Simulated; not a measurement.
# NbLiK2F6, PBE +U with spin-orbit coupling: a self-consistent calculation at fixed positions

Program: an electronic-structure code (development build), plane waves with its own PAW datasets. The cell is a known structure type with other elements put in, at an estimated volume. It was generated, and needn't be a real material.

## Input

Lengths are in Å, energies in eV and positions fractional. Keys for the starting density, mixing and convergence are left out.

```yaml
crystal:
  lattice:
    - [0.0, 4.06907881, 4.06907881]
    - [4.06907881, 0.0, 4.06907881]
    - [4.06907881, 4.06907881, 0.0]
  atoms:
    - { symbol: Nb, position: [0.0, 0.0, 0.0] }
    - { symbol: Li, position: [0.5, 0.5, 0.5] }
    - { symbol: K, position: [0.25, 0.25, 0.25] }
    - { symbol: K, position: [0.75, 0.75, 0.75] }
    - { symbol: F, position: [0.751899766, 0.248100234, 0.248100234] }
    - { symbol: F, position: [0.248100234, 0.751899766, 0.751899766] }
    - { symbol: F, position: [0.248100234, 0.751899766, 0.248100234] }
    - { symbol: F, position: [0.751899766, 0.248100234, 0.751899766] }
    - { symbol: F, position: [0.248100234, 0.248100234, 0.751899766] }
    - { symbol: F, position: [0.751899766, 0.751899766, 0.248100234] }
kpoints:
  mp_grid: { grid: [4, 4, 4], shift: [0.0, 0.0, 0.0] }
magnetization:
  noncollinear: true
  spin_orbit: true
scf:
  occupations: { method: fermi_dirac }
hamiltonian:
  pseudopotentials: { kind: paw_fr }
  xc: pbe
  hubbard:
    projectors: all-electron-ortho-atomic
    sites: [{ species: Nb, l: d, u: 4.36, j: 0.84 }]
basis:
  ecutwfc: 420
```

## Result

- Free energy: -12691.7333 eV per cell, -1269.1733 eV per atom (its zero depends on the PAW datasets)
- Energy extrapolated to zero smearing: -12691.7333 eV per cell
- Valence electrons: 76
- k-points at the start of the run: 36 (the crystal's symmetry wasn't imposed)
- Spin: spinor wavefunctions, with every site's spin moment under 0.01 μB

Electrons near each atom are the smooth valence density's integral over a sphere (radii in Å: Nb 1.40, Li 1.40, K 1.40, F 0.96). The spheres may overlap, only waves up to 11 Å⁻¹ are summed, and the values aren't ionic charges.

| Atom | Electrons |
|---|---|
| Nb 1 | 11.88 |
| Li 2 | 3.29 |
| K 3 | 7.84 |
| K 4 | 7.84 |
| F 5 | 6.76 |
| F 6 | 6.76 |
| F 7 | 6.76 |
| F 8 | 6.76 |
| F 9 | 6.76 |
| F 10 | 6.76 |

Eigenvalues of the Hubbard occupation matrices (spin and orbital together):

- Nb 1 4d: 0.14 0.14 0.14 0.14 0.21 0.21 0.22 0.22 0.99 0.99

Long-wave Fourier components of the smooth valence density, as its integral over the cell times exp(-iG·r), in electrons:

| h k l | d, Å | Re | Im |
|---|---|---|---|
| 0 0 1 | 4.699 | 7.67 | 0.00 |
| 0 1 0 | 4.699 | 7.67 | 0.00 |
| 1 0 0 | 4.699 | 7.67 | 0.00 |
| 1 1 1 | 4.699 | 7.67 | 0.00 |
| 0 1 1 | 4.069 | 10.7 | 0.00 |
| 1 0 1 | 4.069 | 10.7 | 0.00 |
| 1 1 0 | 4.069 | 10.7 | 0.00 |
| 0 1 -1 | 2.877 | 7.22 | 0.00 |
| 1 0 -1 | 2.877 | 7.21 | 0.00 |
| 1 1 2 | 2.877 | 7.22 | 0.00 |
| 1 2 1 | 2.877 | 7.21 | 0.00 |
| 1 -1 0 | 2.877 | 7.22 | 0.00 |
| 2 1 1 | 2.877 | 7.22 | 0.00 |
| 0 1 2 | 2.454 | 3.55 | 0.00 |

A later search on this cell and these settings reached a state 120 meV per atom lower, so the state above isn't the ground state.
